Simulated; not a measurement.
# Bi2Mg2Ba, a composed functional: a self-consistent calculation at fixed positions

Program: an electronic-structure code (development build), plane waves with its own PAW datasets. The cell is a known structure type with other elements put in, at an estimated volume, with no exact symmetry. It was generated, and needn't be a real material.

## Input

Lengths are in Å, energies in eV and positions fractional. Keys for the starting density, mixing and convergence are left out.

```yaml
crystal:
  lattice:
    - [2.42378815, 4.23435249, -0.07538166]
    - [-2.5006104, 4.27870628, -0.02084129]
    - [-0.09224778, -0.09396262, 8.36379228]
  atoms:
    - { symbol: Bi, position: [0.329155, 0.387052, 0.264767] }
    - { symbol: Bi, position: [0.664506, 0.707867, 0.752405] }
    - { symbol: Mg, position: [0.381685, 0.292303, 0.636289] }
    - { symbol: Mg, position: [0.595906, 0.675661, 0.391522] }
    - { symbol: Ba, position: [0.965113, 0.051194, 0.010415] }
kpoints:
  mp_grid: { grid: [4, 4, 2], shift: [0.5, 0.5, 0.0] }
magnetization:
  spin_polarized: false
scf:
  occupations: { method: methfessel_paxton, width: 0.0613 }
  lower_state_search: "off"
hamiltonian:
  pseudopotentials: { kind: paw }
  xc:
    exchange: { pbe: { weight: 1.0, kappa: 0.797, mu: 0.1525 } }
    correlation: pbesol
basis:
  ecutwfc: 420
```

## Result

- Free energy: -34317.7092 eV per cell, -6863.5418 eV per atom (its zero depends on the PAW datasets)
- Energy extrapolated to zero smearing: -34317.7092 eV per cell
- Valence electrons: 60
- k-points at the start of the run: 16
- Spin: not polarised

Electrons near each atom are the smooth valence density's integral over a sphere (radii in Å: Bi 1.40, Mg 1.40, Ba 1.40). The spheres may overlap, only waves up to 11 Å⁻¹ are summed, and the values aren't ionic charges.

| Atom | Electrons |
|---|---|
| Bi 1 | 13.04 |
| Bi 2 | 13.03 |
| Mg 3 | 8.83 |
| Mg 4 | 8.88 |
| Ba 5 | 7.36 |

Long-wave Fourier components of the smooth valence density, as the integral over the cell of the density times exp(-iG·r), in electrons:

| h k l | d, Å | Re | Im |
|---|---|---|---|
| 0 0 1 | 8.361 | -6.06 | 0.66 |
| 0 1 0 | 4.296 | -11.5 | 1.07 |
| 1 1 0 | 4.255 | -8.99 | 1.43 |
| 1 0 0 | 4.228 | -17.7 | 0.10 |
| 0 0 2 | 4.180 | -15.2 | 1.49 |
| 0 1 1 | 3.833 | 3.16 | 4.01 |
| 1 1 -1 | 3.828 | 1.30 | 7.13 |
| 1 0 -1 | 3.820 | 24.3 | 2.99 |
| 0 1 -1 | 3.808 | 15.4 | -6.57 |
| 1 1 1 | 3.758 | 14.5 | -7.19 |
| 1 0 1 | 3.727 | 3.45 | 1.03 |
| 1 0 -2 | 3.019 | 18.2 | 4.08 |
| 1 1 -2 | 3.017 | -0.90 | -6.01 |
| 0 1 2 | 3.008 | -1.51 | -4.29 |

This state isn't known to be the ground state.
